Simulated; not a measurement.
# F6Cs2Ni, a composed functional: a self-consistent calculation at fixed positions

Program: an electronic-structure code (development build), plane waves with its own PAW datasets. The cell is a known structure type with other elements put in, then strained and with its atoms displaced. It was generated, and needn't be a real material.

## Input

Lengths are in Å, energies in eV and positions fractional. Keys for the starting density, mixing and convergence are left out.

```yaml
crystal:
  lattice:
    - [0.038967, 4.376474, 4.335587]
    - [4.36949, 0.000134, 4.37442]
    - [4.219389, 4.265207, 0.150234]
  atoms:
    - { symbol: F, position: [0.810592, 0.19736, 0.182768] }
    - { symbol: F, position: [0.198853, 0.808243, 0.194236] }
    - { symbol: F, position: [0.19346, 0.8321, 0.80185] }
    - { symbol: F, position: [0.803068, 0.199897, 0.800865] }
    - { symbol: F, position: [0.184247, 0.18732, 0.815303] }
    - { symbol: F, position: [0.799017, 0.805997, 0.202837] }
    - { symbol: Cs, position: [0.254608, 0.259248, 0.24552] }
    - { symbol: Cs, position: [0.749379, 0.75749, 0.735582] }
    - { symbol: Ni, position: [0.994807, 0.009108, 0.989754] }
kpoints:
  mp_grid: { grid: [4, 4, 4], shift: [0.5, 0.5, 0.0] }
magnetization:
  spin_polarized: false
scf:
  occupations: { method: fermi_dirac }
  lower_state_search: "off"
hamiltonian:
  pseudopotentials: { kind: paw }
  xc: { exchange: { rpbe: 0.62, slater: 0.38 }, correlation: lda }
basis:
  ecutwfc: 420
```

## Result

- Free energy: -22001.8278 eV per cell, -2444.6475 eV per atom (its zero depends on the PAW datasets)
- Energy extrapolated to zero smearing: -22001.8278 eV per cell
- Valence electrons: 78
- k-points at the start of the run: 32
- Spin: not polarised

Electrons near each atom are the smooth valence density's integral over a sphere (radii in Å: F 0.96, Cs 1.40, Ni 1.38). The spheres may overlap, only waves up to 11 Å⁻¹ are summed, and the values aren't ionic charges.

| Atom | Electrons |
|---|---|
| F 1 | 6.84 |
| F 2 | 6.74 |
| F 3 | 6.92 |
| F 4 | 6.81 |
| F 5 | 6.89 |
| F 6 | 6.78 |
| Cs 7 | 6.74 |
| Cs 8 | 6.74 |
| Ni 9 | 23.03 |

Long-wave Fourier components of the smooth valence density, as the integral over the cell of the density times exp(-iG·r), in electrons:

| h k l | d, Å | Re | Im |
|---|---|---|---|
| 1 1 1 | 5.027 | 30.6 | 0.31 |
| 0 1 0 | 5.027 | 30.0 | -1.35 |
| 1 0 0 | 4.965 | 28.8 | 0.69 |
| 0 0 1 | 4.797 | 28.5 | 0.94 |
| 1 0 1 | 4.319 | 20.0 | 1.29 |
| 1 1 0 | 4.276 | 20.6 | -2.10 |
| 0 1 1 | 4.271 | 21.2 | -0.15 |
| 1 2 1 | 3.091 | 15.5 | -0.28 |
| 2 1 1 | 3.080 | 13.7 | -0.29 |
| 1 -1 0 | 3.078 | 14.2 | 1.01 |
| 0 1 -1 | 2.998 | 13.2 | -4.10 |
| 1 1 2 | 2.997 | 13.8 | 1.33 |
| 1 0 -1 | 2.956 | 13.6 | -1.47 |
| 2 0 1 | 2.627 | 11.3 | 1.85 |

This state isn't known to be the ground state. Spin polarisation was switched off, and a magnetic state may lie much lower.
